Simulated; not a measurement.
# Tb2Te2, r2SCAN: a self-consistent calculation at fixed positions

Program: an electronic-structure code (development build), plane waves with its own PAW datasets. The cell is a slab in vacuum. It was generated, and needn't be a real material.

## Input

Lengths are in Å, energies in eV and positions fractional. Keys for the starting density, mixing and convergence are left out.

```yaml
crystal:
  lattice:
    - [4.14172, 0.0, 0.0]
    - [2.176928, -3.718988, 0.0]
    - [0.0, 0.0, 22.3527302]
  atoms:
    - { symbol: Tb, position: [0.225543, 0.23957, 0.46309803], spin: 6.0 }
    - { symbol: Tb, position: [0.546964, 0.562104, 0.61973325], spin: -6.0 }
    - { symbol: Te, position: [0.607991, 0.569348, 0.38026675], spin: 0.0 }
    - { symbol: Te, position: [0.88774, 0.883903, 0.53793088], spin: 0.0 }
kpoints:
  mp_grid: { grid: [5, 5, 1], shift: [0.5, 0.5, 0.0] }
magnetization:
  spin_polarized: true
scf:
  occupations: { method: cold, width: 0.1262 }
hamiltonian:
  pseudopotentials: { kind: paw }
  xc: r2scan
efield:
  axis: 3
  dipole_correction: true
  amplitude: 0.195
basis:
  ecutwfc: 500
```

## Result

- Free energy: -33907.4827 eV per cell, -8476.8707 eV per atom (its zero depends on the PAW datasets)
- Energy extrapolated to zero smearing: -33907.4776 eV per cell
- Valence electrons: 70
- k-points at the start of the run: 13
- Spin: collinear
- Total spin moment of the cell: about -1.5 μB

Electrons near each atom are the smooth valence density's integral over a sphere (radii in Å: Tb 1.40, Te 1.40). The spheres may overlap, only waves up to 11 Å⁻¹ are summed, and the values aren't ionic charges. The spin moments are the program's own, from other spheres that don't overlap.

| Atom | Electrons | Spin moment, μB |
|---|---|---|
| Tb 1 | 16.78 | 5.91 |
| Tb 2 | 16.69 | -6.17 |
| Te 3 | 14.16 | -0.07 |
| Te 4 | 14.41 | -0.01 |

Long-wave Fourier components of the smooth valence density, as its integral over the cell times exp(-iG·r), in electrons:

| h k l | d, Å | Re | Im |
|---|---|---|---|
| 0 0 1 | 22.353 | -58.9 | 1.35 |
| 0 0 2 | 11.176 | 32.0 | -1.64 |
| 0 0 3 | 7.451 | -3.99 | 0.55 |
| 0 0 4 | 5.588 | -11.9 | 1.40 |
| 0 0 5 | 4.471 | 11.7 | -3.32 |
| 0 0 6 | 3.725 | -1.08 | 4.33 |
| 0 1 0 | 3.719 | -13.1 | 3.86 |
| 0 1 1 | 3.669 | 2.40 | -1.06 |
| 0 1 -1 | 3.669 | 12.3 | -1.73 |
| 1 1 0 | 3.662 | 3.58 | -10.1 |
| 1 1 1 | 3.614 | -4.19 | 12.2 |
| 1 1 -1 | 3.614 | 4.42 | -1.36 |
| 1 0 0 | 3.574 | -10.5 | 4.72 |
| 1 0 1 | 3.530 | 2.71 | -3.17 |

This state isn't known to be the ground state. An open f shell has many self-consistent states, and a run often ends in a higher one.
